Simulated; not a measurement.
# La2Mg2, PBE0: a self-consistent calculation at fixed positions

Program: an electronic-structure code (development build), plane waves with its own PAW datasets. The cell is strained, with displaced atoms. It was generated, and needn't be a real material.

## Input

Lengths are in Å, energies in eV and positions fractional. Keys for the starting density, mixing and convergence are left out.

```yaml
crystal:
  lattice:
    - [8.264455, 0.093998, -0.188223]
    - [0.046999, 4.064257, 0.03274]
    - [-0.094111, 0.03274, 4.061066]
  atoms:
    - { symbol: La, position: [0.988835, 0.030589, 0.979114] }
    - { symbol: La, position: [0.487058, 0.008916, 0.041451] }
    - { symbol: Mg, position: [0.24056, 0.49858, 0.499677] }
    - { symbol: Mg, position: [0.74661, 0.410878, 0.470071] }
kpoints:
  mp_grid: { grid: [1, 3, 3], shift: [0, 0, 0] }
magnetization:
  spin_polarized: false
scf:
  occupations: { method: fermi_dirac }
hamiltonian:
  pseudopotentials: { kind: paw }
  xc: pbe0
basis:
  ecutwfc: 420
```

## Result

The hybrid ran on the mesh above. Its free energy and density were then corrected to a 2×5×5 mesh, by adding the change that a PBE run showed between the two meshes.

- Free energy: -16355.5568 eV per cell, -4088.8892 eV per atom (its zero depends on the PAW datasets)
- Valence electrons: 42
- k-points at the start of the run: 5
- Spin: not polarised

Electrons near each atom are the smooth valence density's integral over a sphere (radii in Å: La 1.40, Mg 1.40). The spheres may overlap, only waves up to 11 Å⁻¹ are summed, and the values aren't ionic charges.

| Atom | Electrons |
|---|---|
| La 1 | 8.13 |
| La 2 | 8.12 |
| Mg 3 | 8.83 |
| Mg 4 | 8.87 |

Long-wave Fourier components of the smooth valence density, as its integral over the cell times exp(-iG·r), in electrons:

| h k l | d, Å | Re | Im |
|---|---|---|---|
| 1 0 0 | 8.256 | 0.37 | -0.09 |
| 2 0 0 | 4.128 | -4.11 | 0.53 |
| 0 1 0 | 4.063 | -3.01 | -5.87 |
| 0 0 1 | 4.057 | -4.24 | -2.29 |
| 1 0 -1 | 3.710 | -1.43 | -2.00 |
| 1 1 0 | 3.680 | 3.69 | 0.50 |
| 1 -1 0 | 3.612 | -4.45 | 1.73 |
| 1 0 1 | 3.577 | 1.10 | 2.07 |
| 2 0 -1 | 2.963 | 21.1 | 1.36 |
| 2 1 0 | 2.930 | 20.1 | 5.06 |
| 0 1 1 | 2.896 | 19.3 | 3.44 |
| 2 -1 0 | 2.862 | 19.7 | -0.73 |
| 0 1 -1 | 2.847 | 20.3 | 2.16 |
| 2 0 1 | 2.829 | 20.3 | 2.97 |

This state isn't known to be the ground state.
